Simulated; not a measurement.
# Mg2Re4O8, r2SCAN: a self-consistent calculation at fixed positions

Program: an electronic-structure code (development build), plane waves with its own PAW datasets. The cell is a known structure type with other elements put in, then strained and with its atoms displaced. It was generated, and needn't be a real material.

## Input

Lengths are in Å, energies in eV and positions fractional. Keys for the starting density, mixing and convergence are left out.

```yaml
crystal:
  lattice:
    - [0.071782, 4.140561, 4.088533]
    - [4.100414, 0.021992, 4.138323]
    - [4.1317, 4.221637, -0.009294]
  atoms:
    - { symbol: Mg, position: [0.997751, 0.991762, 0.982757] }
    - { symbol: Mg, position: [0.266767, 0.213178, 0.257029] }
    - { symbol: Re, position: [0.633397, 0.575498, 0.644297] }
    - { symbol: Re, position: [0.157509, 0.629561, 0.608535] }
    - { symbol: Re, position: [0.649509, 0.580581, 0.109881] }
    - { symbol: Re, position: [0.644775, 0.124415, 0.61906] }
    - { symbol: O, position: [0.336402, 0.405404, 0.399259] }
    - { symbol: O, position: [0.380295, 0.859684, 0.902305] }
    - { symbol: O, position: [0.319569, 0.347427, 0.918232] }
    - { symbol: O, position: [0.899908, 0.349912, 0.881529] }
    - { symbol: O, position: [0.855626, 0.392177, 0.37536] }
    - { symbol: O, position: [0.882654, 0.851616, 0.894803] }
    - { symbol: O, position: [0.408672, 0.795101, 0.350102] }
    - { symbol: O, position: [0.891047, 0.889895, 0.372734] }
kpoints:
  mp_grid: { grid: [4, 4, 4], shift: [0.0, 0.5, 0.0] }
magnetization:
  spin_polarized: false
scf:
  occupations: { method: gaussian, width: 0.0391 }
  lower_state_search: "off"
hamiltonian:
  pseudopotentials: { kind: paw }
  xc: r2scan
basis:
  ecutwfc: 500
```

## Result

- Free energy: -51916.6472 eV per cell, -3708.3319 eV per atom (its zero depends on the PAW datasets)
- Energy extrapolated to zero smearing: -51916.6431 eV per cell
- Valence electrons: 128
- k-points at the start of the run: 32
- Spin: not polarised

Electrons near each atom are the smooth valence density's integral over a sphere (radii in Å: Mg 1.40, Re 1.40, O 0.95). The spheres may overlap, only waves up to 11 Å⁻¹ are summed, and the values aren't ionic charges.

| Atom | Electrons |
|---|---|
| Mg 1 | 11.78 |
| Mg 2 | 10.61 |
| Re 3 | 14.11 |
| Re 4 | 15.08 |
| Re 5 | 14.81 |
| Re 6 | 14.16 |
| O 7 | 5.99 |
| O 8 | 5.85 |
| O 9 | 5.88 |
| O 10 | 5.98 |
| O 11 | 6.03 |
| O 12 | 5.93 |
| O 13 | 6.13 |
| O 14 | 5.84 |

Long-wave Fourier components of the smooth valence density, as its integral over the cell times exp(-iG·r), in electrons:

| h k l | d, Å | Re | Im |
|---|---|---|---|
| 0 0 1 | 4.806 | -5.26 | 7.07 |
| 1 1 1 | 4.793 | -13.3 | -9.73 |
| 0 1 0 | 4.758 | -12.3 | 5.24 |
| 1 0 0 | 4.682 | -5.26 | 7.34 |
| 1 0 1 | 4.169 | 0.25 | 2.02 |
| 1 1 0 | 4.118 | 7.48 | -0.89 |
| 0 1 1 | 4.079 | 3.98 | 0.11 |
| 1 1 2 | 2.953 | 13.5 | 2.59 |
| 0 1 -1 | 2.951 | 13.8 | 0.59 |
| 1 2 1 | 2.913 | 14.7 | 0.23 |
| 2 1 1 | 2.909 | 13.3 | 3.13 |
| 1 0 -1 | 2.883 | 14.9 | -0.73 |
| 1 -1 0 | 2.880 | 13.6 | -0.79 |
| 1 0 2 | 2.531 | 18.3 | 15.8 |

This state isn't known to be the ground state.
